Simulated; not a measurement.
# Cu2Sc2O4, r2SCAN: a self-consistent calculation at fixed positions

Program: an electronic-structure code (development build), plane waves with its own PAW datasets. The cell matches entry 4000159 of the Crystallography Open Database, at 1.021 times its volume per atom.

## Input

Lengths are in Å, energies in eV and positions fractional. Keys for the starting density, mixing and convergence are left out.

```yaml
crystal:
  lattice:
    - [3.23844522, 0.0, 0.0]
    - [-1.61922261, 2.80457169, 0.0]
    - [0.0, 0.0, 11.48518363]
  atoms:
    - { symbol: Cu, position: [0.3333, 0.6667, 0.25] }
    - { symbol: Cu, position: [0.6666, 0.3333, 0.75] }
    - { symbol: Sc, position: [0.0, 0.0, 0.0] }
    - { symbol: Sc, position: [0.0, 0.0, 0.5] }
    - { symbol: O, position: [0.3333, 0.6667, 0.08945] }
    - { symbol: O, position: [0.6666, 0.3333, 0.58945] }
    - { symbol: O, position: [0.3333, 0.6667, 0.41055] }
    - { symbol: O, position: [0.6667, 0.3334, 0.91055] }
kpoints:
  mp_grid: { grid: [6, 6, 2], shift: [0.0, 0.0, 0.0] }
magnetization:
  spin_polarized: true
scf:
  occupations: { method: fermi_dirac }
hamiltonian:
  pseudopotentials: { kind: paw }
  xc: r2scan
basis:
  ecutwfc: 500
```

## Result

- Free energy: -19828.3269 eV per cell, -2478.5409 eV per atom (its zero depends on the PAW datasets)
- Energy extrapolated to zero smearing: -19828.3269 eV per cell
- Valence electrons: 84
- k-points at the start of the run: 40
- Spin: collinear, with every site's spin moment under 0.01 μB

Electrons near each atom are the smooth valence density's integral over a sphere (radii in Å: Cu 1.40, Sc 1.40, O 0.95). The spheres may overlap, only waves up to 11 Å⁻¹ are summed, and the values aren't ionic charges.

| Atom | Electrons |
|---|---|
| Cu 1 | 18.93 |
| Cu 2 | 18.93 |
| Sc 3 | 9.85 |
| Sc 4 | 9.85 |
| O 5 | 5.79 |
| O 6 | 5.79 |
| O 7 | 5.79 |
| O 8 | 5.79 |

Long-wave Fourier components of the smooth valence density, as its integral over the cell times exp(-iG·r), in electrons:

| h k l | d, Å | Re | Im |
|---|---|---|---|
| 0 0 2 | 5.743 | -7.12 | 0.00 |
| 0 0 4 | 2.871 | 29.8 | 0.00 |
| 1 0 0 | 2.805 | -11.0 | -0.01 |
| 1 -1 0 | 2.805 | -11.0 | -0.01 |
| 0 1 0 | 2.805 | -11.0 | 0.00 |
| 1 0 1 | 2.724 | -31.8 | -0.01 |
| 1 0 -1 | 2.724 | 31.8 | 0.01 |
| 1 -1 1 | 2.724 | 31.8 | 0.01 |
| 1 -1 -1 | 2.724 | -31.8 | -0.01 |
| 0 1 1 | 2.724 | 31.8 | 0.00 |
| 0 1 -1 | 2.724 | -31.8 | 0.00 |
| 1 0 2 | 2.520 | 20.6 | 0.01 |
| 1 0 -2 | 2.520 | 20.6 | 0.00 |
| 1 -1 2 | 2.520 | 20.6 | 0.00 |

This state isn't known to be the ground state.
